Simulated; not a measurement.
# Cu12Te18Hf6, PBEsol +U: a self-consistent calculation at fixed positions

Program: an electronic-structure code (development build), plane waves with its own PAW datasets. The cell is a slab in vacuum. It was generated, and needn't be a real material.

## Input

Lengths are in Å, energies in eV and positions fractional. Keys for the starting density, mixing and convergence are left out.

```yaml
crystal:
  lattice:
    - [4.107062, 0.0, 0.0]
    - [-0.018566, -7.335589, 0.0]
    - [0.0, 0.0, 46.34934219]
  atoms:
    - { symbol: Cu, position: [0.658668, 0.272334, 0.31734358] }
    - { symbol: Cu, position: [0.079878, 0.494122, 0.53543396] }
    - { symbol: Cu, position: [0.593162, 0.642689, 0.75325496] }
    - { symbol: Cu, position: [0.60194, 0.048736, 0.3604005] }
    - { symbol: Cu, position: [0.066959, 0.23267, 0.57354307] }
    - { symbol: Cu, position: [0.545008, 0.354652, 0.79529065] }
    - { symbol: Te, position: [0.1175, 0.484016, 0.30355318] }
    - { symbol: Te, position: [0.613776, 0.647171, 0.51644758] }
    - { symbol: Te, position: [0.995188, 0.921763, 0.74084826] }
    - { symbol: Te, position: [0.022623, 0.788791, 0.37453295] }
    - { symbol: Te, position: [0.580569, 0.969638, 0.59558256] }
    - { symbol: Te, position: [0.047775, 0.191094, 0.81661013] }
    - { symbol: Te, position: [0.161727, 0.850992, 0.22986073] }
    - { symbol: Te, position: [0.571474, 0.007807, 0.4476907] }
    - { symbol: Te, position: [0.039227, 0.224988, 0.66395249] }
    - { symbol: Te, position: [0.560309, 0.230042, 0.22928521] }
    - { symbol: Te, position: [0.180139, 0.439667, 0.45126218] }
    - { symbol: Te, position: [0.528897, 0.623636, 0.66327085] }
    - { symbol: Cu, position: [0.095113, 0.529646, 0.24388459] }
    - { symbol: Cu, position: [0.59229, 0.696519, 0.47014326] }
    - { symbol: Cu, position: [0.052718, 0.869701, 0.68277398] }
    - { symbol: Cu, position: [0.600985, 0.591786, 0.20370608] }
    - { symbol: Cu, position: [0.287691, 0.761266, 0.42336546] }
    - { symbol: Cu, position: [0.533231, 0.980894, 0.65255723] }
    - { symbol: Te, position: [0.576777, 0.931247, 0.30232214] }
    - { symbol: Te, position: [0.070679, 0.075157, 0.52549832] }
    - { symbol: Te, position: [0.538103, 0.311167, 0.73259671] }
    - { symbol: Te, position: [0.593748, 0.350309, 0.36611569] }
    - { symbol: Te, position: [0.046296, 0.530755, 0.59645767] }
    - { symbol: Te, position: [0.637424, 0.773073, 0.8122917] }
    - { symbol: Hf, position: [0.11574, 0.15467, 0.2720205] }
    - { symbol: Hf, position: [0.598026, 0.367086, 0.49135988] }
    - { symbol: Hf, position: [0.03066, 0.508624, 0.70923394] }
    - { symbol: Hf, position: [0.711757, 0.942633, 0.18338987] }
    - { symbol: Hf, position: [0.172672, 0.135165, 0.39757653] }
    - { symbol: Hf, position: [0.571067, 0.346857, 0.62024004] }
kpoints:
  mp_grid: { grid: [5, 3, 1], shift: [0.0, 0.0, 0.0] }
magnetization:
  spin_polarized: false
scf:
  occupations: { method: fermi_dirac, width: 0.0339 }
  lower_state_search: "off"
hamiltonian:
  pseudopotentials: { kind: paw }
  xc: pbesol
  hubbard: { projectors: atomic, sites: [{ species: Cu, l: d, u_eff: 6.29 }] }
efield:
  axis: 3
  dipole_correction: true
basis:
  ecutwfc: 420
```

## Result

- Free energy: -296874.2056 eV per cell, -8246.5057 eV per atom (its zero depends on the PAW datasets)
- Energy extrapolated to zero smearing: -296874.1767 eV per cell
- Valence electrons: 672
- k-points at the start of the run: 8
- Spin: not polarised

Electrons near each atom are the smooth valence density's integral over a sphere (radii in Å: Cu 1.40, Te 1.40, Hf 1.40). The spheres may overlap, only waves up to 11 Å⁻¹ are summed, and the values aren't ionic charges.

| Atom | Electrons |
|---|---|
| Cu 1 | 18.87 |
| Cu 2 | 18.59 |
| Cu 3 | 18.36 |
| Cu 4 | 18.92 |
| Cu 5 | 18.61 |
| Cu 6 | 18.32 |
| Te 7 | 14.13 |
| Te 8 | 14.67 |
| Te 9 | 13.95 |
| Te 10 | 14.16 |
| Te 11 | 14.04 |
| Te 12 | 13.97 |
| Te 13 | 14.18 |
| Te 14 | 14.20 |
| Te 15 | 14.18 |
| Te 16 | 14.17 |
| Te 17 | 14.27 |
| Te 18 | 14.19 |
| Cu 19 | 18.39 |
| Cu 20 | 19.01 |
| Cu 21 | 18.45 |
| Cu 22 | 18.25 |
| Cu 23 | 18.62 |
| Cu 24 | 18.51 |
| Te 25 | 14.13 |
| Te 26 | 14.04 |
| Te 27 | 14.23 |
| Te 28 | 14.38 |
| Te 29 | 14.33 |
| Te 30 | 13.82 |
| Hf 31 | 23.90 |
| Hf 32 | 24.23 |
| Hf 33 | 23.87 |
| Hf 34 | 23.66 |
| Hf 35 | 23.86 |
| Hf 36 | 24.00 |

Eigenvalues of the Hubbard occupation matrices (for one spin):

- Cu 1 3d: 0.98 0.99 0.99 0.99 0.99
- Cu 2 3d: 0.99 0.99 0.99 0.99 1.00
- Cu 3 3d: 0.98 0.99 0.99 0.99 1.00
- Cu 4 3d: 0.98 0.99 0.99 0.99 0.99
- Cu 5 3d: 0.98 0.99 0.99 0.99 1.00
- Cu 6 3d: 0.98 0.99 0.99 0.99 0.99
- Cu 19 3d: 0.98 0.99 0.99 1.00 1.00
- Cu 20 3d: 0.98 0.99 0.99 0.99 1.00
- Cu 21 3d: 0.98 0.99 0.99 1.00 1.00
- Cu 22 3d: 0.99 0.99 0.99 1.00 1.00
- Cu 23 3d: 0.98 0.99 1.00 1.00 1.00
- Cu 24 3d: 0.99 0.99 0.99 0.99 0.99

Long-wave Fourier components of the smooth valence density, as the integral over the cell of the density times exp(-iG·r), in electrons:

| h k l | d, Å | Re | Im |
|---|---|---|---|
| 0 0 1 | 46.349 | -286 | -6.43 |
| 0 0 2 | 23.175 | -136 | -10.0 |
| 0 0 3 | 15.450 | 14.6 | 4.94 |
| 0 0 4 | 11.587 | 66.2 | 33.5 |
| 0 0 5 | 9.270 | 39.4 | -34.7 |
| 0 0 6 | 7.725 | 11.8 | -9.57 |
| 0 1 0 | 7.336 | -17.1 | -44.9 |
| 0 1 1 | 7.245 | 13.6 | -14.4 |
| 0 1 -1 | 7.245 | 26.8 | 84.4 |
| 0 1 2 | 6.994 | 0.20 | 27.6 |
| 0 1 -2 | 6.994 | -33.1 | -23.5 |
| 0 1 3 | 6.627 | 81.5 | -43.6 |
| 0 1 -3 | 6.627 | -8.93 | -29.1 |
| 0 0 7 | 6.621 | -50.6 | 15.8 |

This state isn't known to be the ground state.
